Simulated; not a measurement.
# BiK3F6, a composed functional: a self-consistent calculation at fixed positions

Program: an electronic-structure code (development build), plane waves with its own PAW datasets. The cell is a known structure type with other elements put in, then strained and with its atoms displaced. It was generated, and needn't be a real material.

## Input

Lengths are in Å, energies in eV and positions fractional. Keys for the starting density, mixing and convergence are left out.

```yaml
crystal:
  lattice:
    - [-0.115744, 4.527604, 4.541074]
    - [4.526075, -0.240107, 4.665438]
    - [4.410907, 4.536799, -0.124939]
  atoms:
    - { symbol: Bi, position: [0.017069, 0.986795, 0.971763] }
    - { symbol: K, position: [0.490493, 0.535909, 0.496464] }
    - { symbol: F, position: [0.757335, 0.252385, 0.229826] }
    - { symbol: F, position: [0.24471, 0.750125, 0.263651] }
    - { symbol: F, position: [0.240879, 0.770537, 0.787531] }
    - { symbol: F, position: [0.772738, 0.256605, 0.719753] }
    - { symbol: F, position: [0.216113, 0.243592, 0.767474] }
    - { symbol: F, position: [0.776058, 0.781116, 0.224458] }
    - { symbol: K, position: [0.231256, 0.246751, 0.24178] }
    - { symbol: K, position: [0.748567, 0.76151, 0.762529] }
kpoints:
  mp_grid: { grid: [4, 3, 4], shift: [0.5, 0.5, 0.0] }
magnetization:
  spin_polarized: false
scf:
  occupations: { method: fermi_dirac, width: 0.1453 }
  lower_state_search: "off"
hamiltonian:
  pseudopotentials: { kind: paw }
  xc: { exchange: r2scan, correlation: pbe }
basis:
  ecutwfc: 500
```

## Result

- Free energy: -21903.6169 eV per cell, -2190.3617 eV per atom (its zero depends on the PAW datasets)
- Energy extrapolated to zero smearing: -21903.6169 eV per cell
- Valence electrons: 84
- k-points at the start of the run: 24
- Spin: not polarised

Electrons near each atom are the smooth valence density's integral over a sphere (radii in Å: Bi 1.40, K 1.40, F 0.96). The spheres may overlap, only waves up to 11 Å⁻¹ are summed, and the values aren't ionic charges.

| Atom | Electrons |
|---|---|
| Bi 1 | 13.12 |
| K 2 | 8.03 |
| F 3 | 6.73 |
| F 4 | 6.74 |
| F 5 | 6.91 |
| F 6 | 6.73 |
| F 7 | 6.76 |
| F 8 | 6.78 |
| K 9 | 7.78 |
| K 10 | 7.78 |

Long-wave Fourier components of the smooth valence density, as its integral over the cell times exp(-iG·r), in electrons:

| h k l | d, Å | Re | Im |
|---|---|---|---|
| 0 1 0 | 5.509 | 7.27 | 2.18 |
| 0 0 1 | 5.327 | 7.44 | 1.49 |
| 1 0 0 | 5.321 | 9.44 | -1.44 |
| 1 1 1 | 5.142 | 6.20 | 2.13 |
| 1 1 0 | 4.661 | 17.9 | -3.09 |
| 1 0 1 | 4.643 | 17.2 | 0.72 |
| 0 1 1 | 4.522 | 17.2 | 3.13 |
| 0 1 -1 | 3.381 | 14.0 | -0.52 |
| 1 -1 0 | 3.324 | 13.1 | 1.67 |
| 1 0 -1 | 3.249 | 13.4 | -3.15 |
| 1 2 1 | 3.242 | 13.3 | 2.71 |
| 2 1 1 | 3.205 | 13.2 | 0.47 |
| 1 1 2 | 3.161 | 13.0 | 3.59 |
| 1 -1 1 | 2.876 | 4.28 | -1.40 |

This state isn't known to be the ground state.
